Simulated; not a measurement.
# Pd2Ti, a composed functional: a self-consistent calculation at fixed positions

Program: an electronic-structure code (development build), plane waves with its own PAW datasets. The cell is a known structure type with other elements put in, at an estimated volume. It was generated, and needn't be a real material.

## Input

Lengths are in Å, energies in eV and positions fractional. Keys for the starting density, mixing and convergence are left out.

```yaml
crystal:
  lattice:
    - [0.0, 3.872861, 0.0]
    - [3.872861, 0.0, 0.0]
    - [1.936431, 1.936431, -4.508843]
  atoms:
    - { symbol: Pd, position: [0.75, 0.25, 0.5] }
    - { symbol: Pd, position: [0.25, 0.75, 0.5] }
    - { symbol: Ti, position: [0.0, 0.0, 0.0] }
kpoints:
  mp_grid: { grid: [3, 3, 3], shift: [0, 0, 0] }
magnetization:
  spin_polarized: false
scf:
  occupations: { method: fermi_dirac }
hamiltonian:
  pseudopotentials: { kind: paw }
  xc:
    exchange: hjs_pbesol
    correlation: pbesol
    exx: { coeff: 0.201, omega: 0.299 }
basis:
  ecutwfc: 420
```

## Result

The hybrid ran on the mesh above. Its free energy and density were then corrected to a 5×5×4 mesh, by adding the change that a PBEsol run showed between the two meshes.

- Free energy: -16324.5775 eV per cell, -5441.5258 eV per atom (its zero depends on the PAW datasets)
- Valence electrons: 48
- k-points at the start of the run: 6
- Spin: not polarised

Electrons near each atom are the smooth valence density's integral over a sphere (radii in Å: Pd 1.40, Ti 1.40). The spheres may overlap, only waves up to 11 Å⁻¹ are summed, and the values aren't ionic charges.

| Atom | Electrons |
|---|---|
| Pd 1 | 17.20 |
| Pd 2 | 17.20 |
| Ti 3 | 10.30 |

Long-wave Fourier components of the smooth valence density, as its integral over the cell times exp(-iG·r), in electrons:

| h k l | d, Å | Re | Im |
|---|---|---|---|
| 0 0 1 | 4.509 | -20.3 | 0.00 |
| 0 1 0 | 3.559 | 7.98 | 0.00 |
| 0 1 1 | 3.559 | 7.98 | 0.00 |
| 1 0 0 | 3.559 | 7.98 | 0.00 |
| 1 0 1 | 3.559 | 7.98 | 0.00 |
| 1 1 1 | 2.739 | -14.8 | 0.00 |
| 1 -1 0 | 2.739 | -14.8 | 0.00 |
| 0 1 -1 | 2.375 | 5.70 | 0.00 |
| 1 0 -1 | 2.375 | 5.70 | 0.00 |
| 0 1 2 | 2.375 | 5.71 | 0.00 |
| 1 0 2 | 2.375 | 5.71 | 0.00 |
| 1 1 0 | 2.341 | 24.0 | 0.00 |
| 1 1 2 | 2.341 | 24.0 | 0.00 |
| 1 -1 1 | 2.341 | 24.0 | 0.00 |

This state isn't known to be the ground state.
